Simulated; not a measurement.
# CCl4, r2SCAN: a self-consistent calculation at fixed positions

Program: an electronic-structure code (development build), plane waves with its own PAW datasets. The system is an isolated atom, molecule or cluster in a periodic box.

## Input

Lengths are in Å, energies in eV and positions fractional. Keys for the starting density, mixing and convergence are left out.

```yaml
crystal:
  lattice:
    - [10.594667, 0.0, 0.0]
    - [0.0, 10.618716, 0.0]
    - [0.0, 0.0, 10.42949]
  atoms:
    - { symbol: C, position: [0.522926556, 0.522350059, 0.505437775] }
    - { symbol: Cl, position: [0.527643803, 0.368127594, 0.574309812] }
    - { symbol: Cl, position: [0.631036771, 0.528116474, 0.374806676] }
    - { symbol: Cl, position: [0.564944329, 0.631872406, 0.625193324] }
    - { symbol: Cl, position: [0.368963229, 0.55606797, 0.448959011] }
kpoints:
  mp_grid: { grid: [1, 1, 1], shift: [0.0, 0.0, 0.0] }
magnetization:
  spin_polarized: false
scf:
  occupations: { method: fixed }
  lower_state_search: "off"
hamiltonian:
  pseudopotentials: { kind: paw }
  xc: r2scan
basis:
  ecutwfc: 500
```

## Result

- Free energy: -4586.7785 eV per cell, -917.3557 eV per atom (its zero depends on the PAW datasets)
- Valence electrons: 32
- k-points at the start of the run: 1
- Spin: not polarised

Electrons near each atom are the smooth valence density's integral over a sphere (radii in Å: C 1.06, Cl 1.28). The spheres may overlap, only waves up to 11 Å⁻¹ are summed, and the values aren't ionic charges.

| Atom | Electrons |
|---|---|
| C 1 | 4.14 |
| Cl 2 | 6.33 |
| Cl 3 | 6.33 |
| Cl 4 | 6.35 |
| Cl 5 | 6.34 |

Long-wave Fourier components of the smooth valence density, as its integral over the cell times exp(-iG·r), in electrons:

| h k l | d, Å | Re | Im |
|---|---|---|---|
| 0 1 0 | 10.619 | -25.3 | 3.94 |
| 1 0 0 | 10.595 | -25.3 | 4.28 |
| 0 0 1 | 10.430 | -25.2 | 1.01 |
| 1 1 0 | 7.500 | 19.3 | -5.51 |
| 1 -1 0 | 7.500 | 20.0 | -0.72 |
| 0 1 1 | 7.441 | 20.3 | -1.32 |
| 0 1 -1 | 7.441 | 19.8 | -3.58 |
| 1 0 1 | 7.433 | 19.5 | -4.66 |
| 1 0 -1 | 7.433 | 20.4 | 0.40 |
| 1 1 1 | 6.089 | -16.2 | 2.36 |
| 1 1 -1 | 6.089 | -15.6 | 2.96 |
| 1 -1 1 | 6.089 | -15.6 | 1.38 |
| 1 -1 -1 | 6.089 | -15.2 | -1.18 |
| 0 2 0 | 5.309 | 11.5 | -6.30 |

This state isn't known to be the ground state.
